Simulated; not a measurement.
# MgN2Be2FeO3Ir, a composed functional: a self-consistent calculation at fixed positions

Program: an electronic-structure code (development build), plane waves with its own PAW datasets. The cell is a stack of two films. It was generated, and needn't be a real material.

## Input

Lengths are in Å, energies in eV and positions fractional. Keys for the starting density, mixing and convergence are left out.

```yaml
crystal:
  lattice:
    - [3.302626, 0.004064, -0.001617]
    - [0.756425, 3.123774, -0.023263]
    - [-0.00431, -0.064987, 8.786102]
  atoms:
    - { symbol: Mg, position: [0.189878, 0.663585, 0.390318] }
    - { symbol: "N", position: [0.540131, 0.997874, 0.063682] }
    - { symbol: "N", position: [0.875278, 0.32461, 0.262314] }
    - { symbol: Be, position: [0.551548, 0.988186, 0.217171] }
    - { symbol: Be, position: [0.865568, 0.324666, 0.112002] }
    - { symbol: Fe, position: [0.395115, 0.24318, 0.600903], spin: 4.0 }
    - { symbol: O, position: [0.375908, 0.235663, 0.859662] }
    - { symbol: O, position: [0.872062, 0.259838, 0.599226] }
    - { symbol: O, position: [0.395201, 0.766894, 0.600974] }
    - { symbol: Ir, position: [0.886114, 0.765446, 0.850342], spin: -1.0 }
kpoints:
  mp_grid: { grid: [6, 6, 2], shift: [0.0, 0.5, 0.5] }
magnetization:
  spin_polarized: true
scf:
  occupations: { method: fermi_dirac, width: 0.0194 }
hamiltonian:
  pseudopotentials: { kind: paw }
  xc: { exchange: r2scan, correlation: pbe }
basis:
  ecutwfc: 500
```

## Result

- Free energy: -21009.0459 eV per cell, -2100.9046 eV per atom (its zero depends on the PAW datasets)
- Energy extrapolated to zero smearing: -21009.0439 eV per cell
- Valence electrons: 75
- k-points at the start of the run: 36
- Spin: collinear
- Total spin moment of the cell: about 3.5 μB

Electrons near each atom are the smooth valence density's integral over a sphere (radii in Å: Mg 1.40, N 1.02, Be 1.31, Fe 1.40, O 0.95, Ir 1.40). The spheres may overlap, only waves up to 11 Å⁻¹ are summed, and the values aren't ionic charges. The spin moments are the program's own, from other spheres that don't overlap.

| Atom | Electrons | Spin moment, μB |
|---|---|---|
| Mg 1 | 9.54 | 0.00 |
| N 2 | 5.11 | 0.10 |
| N 3 | 5.22 | 0.00 |
| Be 4 | 4.13 | 0.01 |
| Be 5 | 4.17 | 0.00 |
| Fe 6 | 19.86 | 1.86 |
| O 7 | 5.67 | 0.36 |
| O 8 | 6.04 | 0.31 |
| O 9 | 6.19 | 0.28 |
| Ir 10 | 15.85 | 0.03 |

Long-wave Fourier components of the smooth valence density, as its integral over the cell times exp(-iG·r), in electrons:

| h k l | d, Å | Re | Im |
|---|---|---|---|
| 0 0 1 | 8.785 | -10.2 | 17.6 |
| 0 0 2 | 4.393 | 1.82 | -1.25 |
| 1 0 0 | 3.209 | -3.45 | -5.45 |
| 0 1 0 | 3.123 | 0.64 | -3.50 |
| 1 0 1 | 3.017 | 4.99 | 8.64 |
| 1 0 -1 | 3.012 | 4.71 | 17.7 |
| 0 1 -1 | 2.956 | 3.87 | 3.82 |
| 0 1 1 | 2.929 | 8.79 | 11.1 |
| 0 0 3 | 2.929 | -2.02 | 18.0 |
| 1 0 2 | 2.594 | -8.98 | 10.6 |
| 1 0 -2 | 2.588 | -5.80 | -22.4 |
| 0 1 -2 | 2.563 | 21.5 | 4.25 |
| 1 1 0 | 2.561 | -7.74 | 13.6 |
| 0 1 2 | 2.528 | -16.7 | -6.42 |

This state isn't known to be the ground state.
